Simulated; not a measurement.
# Bi3O10V2Na, r2SCAN +U: a self-consistent calculation at fixed positions

Program: an electronic-structure code (development build), plane waves with its own PAW datasets. The cell is disordered. It was generated, and needn't be a real material.

## Input

Lengths are in Å, energies in eV and positions fractional. Keys for the starting density, mixing and convergence are left out.

```yaml
crystal:
  lattice:
    - [6.238866, 0.276469, 0.319931]
    - [0.741249, 6.554685, 0.814739]
    - [-0.55496, -0.087318, 5.93234]
  atoms:
    - { symbol: Bi, position: [0.76589, 0.698752, 0.583291] }
    - { symbol: O, position: [0.713631, 0.079511, 0.563495] }
    - { symbol: Bi, position: [0.105857, 0.038044, 0.53906] }
    - { symbol: O, position: [0.055394, 0.521283, 0.862499] }
    - { symbol: O, position: [0.76928, 0.489745, 0.952633] }
    - { symbol: V, position: [0.908858, 0.114501, 0.060172] }
    - { symbol: O, position: [0.9195, 0.33782, 0.702248] }
    - { symbol: O, position: [0.433622, 0.237822, 0.380414] }
    - { symbol: O, position: [0.964308, 0.686034, 0.215782] }
    - { symbol: Na, position: [0.555377, 0.819721, 0.094299] }
    - { symbol: O, position: [0.259465, 0.597141, 0.06657] }
    - { symbol: O, position: [0.082063, 0.406074, 0.178083] }
    - { symbol: V, position: [0.307928, 0.595456, 0.484078] }
    - { symbol: Bi, position: [0.435907, 0.288959, 0.904501] }
    - { symbol: O, position: [0.068914, 0.805476, 0.880061] }
    - { symbol: O, position: [0.475895, 0.985042, 0.687553] }
kpoints:
  mp_grid: { grid: [3, 3, 3], shift: [0.5, 0.0, 0.5] }
magnetization:
  spin_polarized: false
scf:
  occupations: { method: fermi_dirac }
  lower_state_search: "off"
hamiltonian:
  pseudopotentials: { kind: paw }
  xc: r2scan
  hubbard:
    projectors: all-electron-ortho-atomic
    sites: [{ species: V, l: d, u_eff: 6.63 }]
basis:
  ecutwfc: 500
```

## Result

- Free energy: -50196.7018 eV per cell, -3137.2939 eV per atom (its zero depends on the PAW datasets)
- Energy extrapolated to zero smearing: -50196.5399 eV per cell
- Valence electrons: 140
- k-points at the start of the run: 14
- Spin: not polarised

Electrons near each atom are the smooth valence density's integral over a sphere (radii in Å: Bi 1.40, O 0.95, V 1.40, Na 1.40). The spheres may overlap, only waves up to 11 Å⁻¹ are summed, and the values aren't ionic charges.

| Atom | Electrons |
|---|---|
| Bi 1 | 12.57 |
| O 2 | 5.40 |
| Bi 3 | 12.65 |
| O 4 | 5.37 |
| O 5 | 5.42 |
| V 6 | 11.56 |
| O 7 | 5.44 |
| O 8 | 5.34 |
| O 9 | 5.37 |
| Na 10 | 8.26 |
| O 11 | 5.41 |
| O 12 | 5.32 |
| V 13 | 11.57 |
| Bi 14 | 12.55 |
| O 15 | 5.42 |
| O 16 | 5.49 |

Eigenvalues of the Hubbard occupation matrices (for one spin):

- V 6 3d: 0.02 0.03 0.04 0.78 0.93
- V 13 3d: 0.02 0.02 0.03 0.79 0.91

Long-wave Fourier components of the smooth valence density, as the integral over the cell of the density times exp(-iG·r), in electrons:

| h k l | d, Å | Re | Im |
|---|---|---|---|
| 0 1 0 | 6.523 | -4.91 | 1.34 |
| 1 0 0 | 6.161 | 11.4 | -2.51 |
| 0 0 1 | 5.920 | 2.18 | 12.0 |
| 1 1 0 | 4.904 | -4.93 | 11.1 |
| 0 1 1 | 4.634 | -6.22 | -5.11 |
| 1 0 -1 | 4.401 | 9.53 | 4.89 |
| 0 1 -1 | 4.170 | -13.7 | -9.90 |
| 1 -1 0 | 4.148 | 1.32 | 5.72 |
| 1 0 1 | 4.147 | -1.91 | 2.36 |
| 1 1 1 | 3.838 | 4.11 | 0.94 |
| 1 1 -1 | 3.719 | -4.40 | 6.60 |
| 1 -1 -1 | 3.582 | -22.6 | 4.87 |
| 0 2 0 | 3.261 | -1.09 | -17.2 |
| 1 -1 1 | 3.238 | 3.66 | 0.09 |

This state isn't known to be the ground state.
